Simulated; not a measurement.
# Sr2O6MnSb, r2SCAN: a self-consistent calculation at fixed positions

Program: an electronic-structure code (development build), plane waves with its own PAW datasets. The cell is a crystal's, with a point defect. It was generated, and needn't be a real material.

## Input

Lengths are in Å, energies in eV and positions fractional. Keys for the starting density, mixing and convergence are left out.

```yaml
crystal:
  lattice:
    - [-0.016971, 5.667152, -0.037524]
    - [5.601057, -0.016971, 0.043625]
    - [2.760312, 2.852385, -4.024781]
  atoms:
    - { symbol: Sr, position: [0.242459, 0.741797, 0.490665] }
    - { symbol: Sr, position: [0.74966, 0.263978, 0.48972] }
    - { symbol: O, position: [0.996697, 0.007324, 0.998997] }
    - { symbol: Mn, position: [0.490742, 0.492572, 0.019007] }
    - { symbol: Sb, position: [0.764235, 0.772863, 0.464354] }
    - { symbol: O, position: [0.232533, 0.236467, 0.542415] }
    - { symbol: O, position: [0.27921, 0.261512, 0.948171] }
    - { symbol: O, position: [0.26251, 0.792484, 0.944904] }
    - { symbol: O, position: [0.784826, 0.775109, 0.954021] }
    - { symbol: O, position: [0.789031, 0.265444, 0.947798] }
kpoints:
  mp_grid: { grid: [4, 4, 5], shift: [0.0, 0.5, 0.0] }
magnetization:
  spin_polarized: false
scf:
  occupations: { method: methfessel_paxton, width: 0.0871 }
  lower_state_search: "off"
hamiltonian:
  pseudopotentials: { kind: paw }
  xc: r2scan
basis:
  ecutwfc: 500
```

## Result

- Free energy: -20912.2675 eV per cell, -2091.2267 eV per atom (its zero depends on the PAW datasets)
- Energy extrapolated to zero smearing: -20912.2669 eV per cell
- Valence electrons: 86
- k-points at the start of the run: 40
- Spin: not polarised

Electrons near each atom are the smooth valence density's integral over a sphere (radii in Å: Sr 1.40, O 0.95, Mn 1.40, Sb 1.40). The spheres may overlap, only waves up to 11 Å⁻¹ are summed, and the values aren't ionic charges.

| Atom | Electrons |
|---|---|
| Sr 1 | 8.13 |
| Sr 2 | 8.15 |
| O 3 | 5.52 |
| Mn 4 | 14.88 |
| Sb 5 | 13.73 |
| O 6 | 5.49 |
| O 7 | 5.52 |
| O 8 | 5.50 |
| O 9 | 5.52 |
| O 10 | 5.52 |

Long-wave Fourier components of the smooth valence density, as the integral over the cell of the density times exp(-iG·r), in electrons:

| h k l | d, Å | Re | Im |
|---|---|---|---|
| 1 0 1 | 4.664 | -3.91 | -5.08 |
| 0 1 0 | 4.632 | -4.89 | 5.08 |
| 1 0 0 | 4.606 | -4.37 | 5.37 |
| 0 1 1 | 4.565 | -3.09 | -5.19 |
| 0 0 1 | 4.027 | 8.46 | 3.54 |
| 1 -1 0 | 3.995 | 20.4 | -0.47 |
| 1 1 1 | 3.972 | 20.4 | -1.55 |
| 1 -1 1 | 2.866 | 10.7 | -2.19 |
| 2 0 1 | 2.833 | 18.3 | 2.00 |
| 1 1 0 | 2.830 | 9.95 | 1.85 |
| 1 1 2 | 2.825 | 9.95 | -0.32 |
| 1 -1 -1 | 2.808 | 9.79 | 0.90 |
| 0 2 1 | 2.800 | 18.0 | -1.74 |
| 1 0 2 | 2.439 | -7.99 | 5.52 |

This state isn't known to be the ground state. Spin polarisation was switched off, and a magnetic state may lie much lower.
